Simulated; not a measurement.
# Cs4HgP2, PBEsol: a self-consistent calculation at fixed positions

Program: an electronic-structure code (development build), plane waves with its own PAW datasets. The cell is a known structure type with other elements put in, then strained and with its atoms displaced. It was generated, and needn't be a real material.

## Input

Lengths are in Å, energies in eV and positions fractional. Keys for the starting density, mixing and convergence are left out.

```yaml
crystal:
  lattice:
    - [2.906447, 5.089459, 0.067199]
    - [-2.925937, 5.100712, -0.023178]
    - [0.149804, -3.35642, 9.460433]
  atoms:
    - { symbol: Cs, position: [0.389018, 0.393718, 0.167573] }
    - { symbol: Cs, position: [0.606357, 0.619378, 0.828069] }
    - { symbol: Hg, position: [0.997911, 0.99262, 0.990368] }
    - { symbol: P, position: [0.097084, 0.090553, 0.262961] }
    - { symbol: P, position: [0.912059, 0.916036, 0.733336] }
    - { symbol: Cs, position: [0.192737, 0.225857, 0.622506] }
    - { symbol: Cs, position: [0.791306, 0.787961, 0.373086] }
kpoints:
  mp_grid: { grid: [4, 4, 2], shift: [0.0, 0.5, 0.0] }
magnetization:
  spin_polarized: false
scf:
  occupations: { method: fermi_dirac }
  lower_state_search: "off"
hamiltonian:
  pseudopotentials: { kind: paw }
  xc: pbesol
basis:
  ecutwfc: 420
```

## Result

- Free energy: -37493.6225 eV per cell, -5356.2318 eV per atom (its zero depends on the PAW datasets)
- Energy extrapolated to zero smearing: -37493.6216 eV per cell
- Valence electrons: 66
- k-points at the start of the run: 16
- Spin: not polarised

Electrons near each atom are the smooth valence density's integral over a sphere (radii in Å: Cs 1.40, Hg 1.40, P 1.39). The spheres may overlap, only waves up to 11 Å⁻¹ are summed, and the values aren't ionic charges.

| Atom | Electrons |
|---|---|
| Cs 1 | 6.70 |
| Cs 2 | 6.70 |
| Hg 3 | 18.66 |
| P 4 | 4.29 |
| P 5 | 4.37 |
| Cs 6 | 6.70 |
| Cs 7 | 6.70 |

Long-wave Fourier components of the smooth valence density, as its integral over the cell times exp(-iG·r), in electrons:

| h k l | d, Å | Re | Im |
|---|---|---|---|
| 0 0 1 | 9.472 | 14.5 | 1.06 |
| 1 1 -1 | 5.007 | 17.4 | -0.06 |
| 1 0 0 | 5.000 | 17.5 | 0.08 |
| 0 1 0 | 4.971 | 16.5 | 0.90 |
| 1 1 0 | 4.809 | 11.6 | 0.70 |
| 0 1 -1 | 4.809 | 12.5 | 0.07 |
| 0 0 2 | 4.736 | 2.94 | 1.63 |
| 1 0 -1 | 4.714 | 11.7 | -1.26 |
| 1 0 1 | 4.178 | 6.75 | 1.23 |
| 1 1 -2 | 4.123 | 7.29 | -0.29 |
| 0 1 1 | 4.083 | 7.77 | 1.74 |
| 0 1 -2 | 3.826 | 26.6 | -2.06 |
| 1 1 1 | 3.810 | 26.2 | 2.02 |
| 1 0 -2 | 3.719 | 25.8 | -1.24 |

This state isn't known to be the ground state.
